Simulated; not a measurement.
# Ga4Re4Ir4, a composed functional: a self-consistent calculation at fixed positions

Program: an electronic-structure code (development build), plane waves with its own PAW datasets. The cell is a known structure type with other elements put in, at an estimated volume. It was generated, and needn't be a real material.

## Input

Lengths are in Å, energies in eV and positions fractional. Keys for the starting density, mixing and convergence are left out.

```yaml
crystal:
  lattice:
    - [6.504569, 0.0, 0.0]
    - [0.0, 4.057093, 0.0]
    - [0.0, 0.0, 6.90742]
  atoms:
    - { symbol: Ga, position: [0.1807, 0.25, 0.0792] }
    - { symbol: Ga, position: [0.3193, 0.75, 0.5792] }
    - { symbol: Ga, position: [0.6807, 0.25, 0.4208] }
    - { symbol: Ga, position: [0.8193, 0.75, 0.9208] }
    - { symbol: Re, position: [0.2947, 0.25, 0.4063] }
    - { symbol: Re, position: [0.2053, 0.75, 0.9063] }
    - { symbol: Re, position: [0.7947, 0.25, 0.0937] }
    - { symbol: Re, position: [0.7053, 0.75, 0.5937] }
    - { symbol: Ir, position: [0.0062, 0.25, 0.6994] }
    - { symbol: Ir, position: [0.4938, 0.75, 0.1994] }
    - { symbol: Ir, position: [0.5062, 0.25, 0.8006] }
    - { symbol: Ir, position: [0.9938, 0.75, 0.3006] }
kpoints:
  mp_grid: { grid: [3, 5, 3], shift: [0.5, 0.5, 0.5] }
magnetization:
  spin_polarized: false
scf:
  occupations: { method: fermi_dirac }
  lower_state_search: "off"
hamiltonian:
  pseudopotentials: { kind: paw }
  xc: { exchange: { b88: 0.39, rpw86: 0.61 }, correlation: pbesol }
basis:
  ecutwfc: 420
```

## Result

- Free energy: -107057.0170 eV per cell, -8921.4181 eV per atom (its zero depends on the PAW datasets)
- Energy extrapolated to zero smearing: -107056.7551 eV per cell
- Valence electrons: 180
- k-points at the start of the run: 12
- Spin: not polarised

Electrons near each atom are the smooth valence density's integral over a sphere (radii in Å: Ga 1.40, Re 1.40, Ir 1.40). The spheres may overlap, only waves up to 11 Å⁻¹ are summed, and the values aren't ionic charges.

| Atom | Electrons |
|---|---|
| Ga 1 | 12.92 |
| Ga 2 | 12.92 |
| Ga 3 | 12.92 |
| Ga 4 | 12.92 |
| Re 5 | 13.90 |
| Re 6 | 13.90 |
| Re 7 | 13.90 |
| Re 8 | 13.90 |
| Ir 9 | 15.86 |
| Ir 10 | 15.86 |
| Ir 11 | 15.86 |
| Ir 12 | 15.86 |

Long-wave Fourier components of the smooth valence density, as its integral over the cell times exp(-iG·r), in electrons:

| h k l | d, Å | Re | Im |
|---|---|---|---|
| 1 0 1 | 4.735 | 10.1 | 0.00 |
| 1 0 -1 | 4.735 | 10.1 | 0.00 |
| 0 1 1 | 3.498 | 3.11 | 0.00 |
| 0 1 -1 | 3.498 | -3.11 | 0.00 |
| 0 0 2 | 3.454 | -0.44 | 0.00 |
| 2 0 0 | 3.252 | -12.2 | 0.00 |
| 1 1 1 | 3.081 | -1.86 | 0.00 |
| 1 1 -1 | 3.081 | -1.86 | 0.00 |
| 1 -1 1 | 3.081 | 1.86 | 0.00 |
| 1 -1 -1 | 3.081 | 1.86 | 0.00 |
| 1 0 2 | 3.050 | 0.85 | 0.00 |
| 1 0 -2 | 3.050 | -0.85 | 0.00 |
| 2 0 1 | 2.942 | -0.66 | 0.00 |
| 2 0 -1 | 2.942 | 0.66 | 0.00 |

This state isn't known to be the ground state.
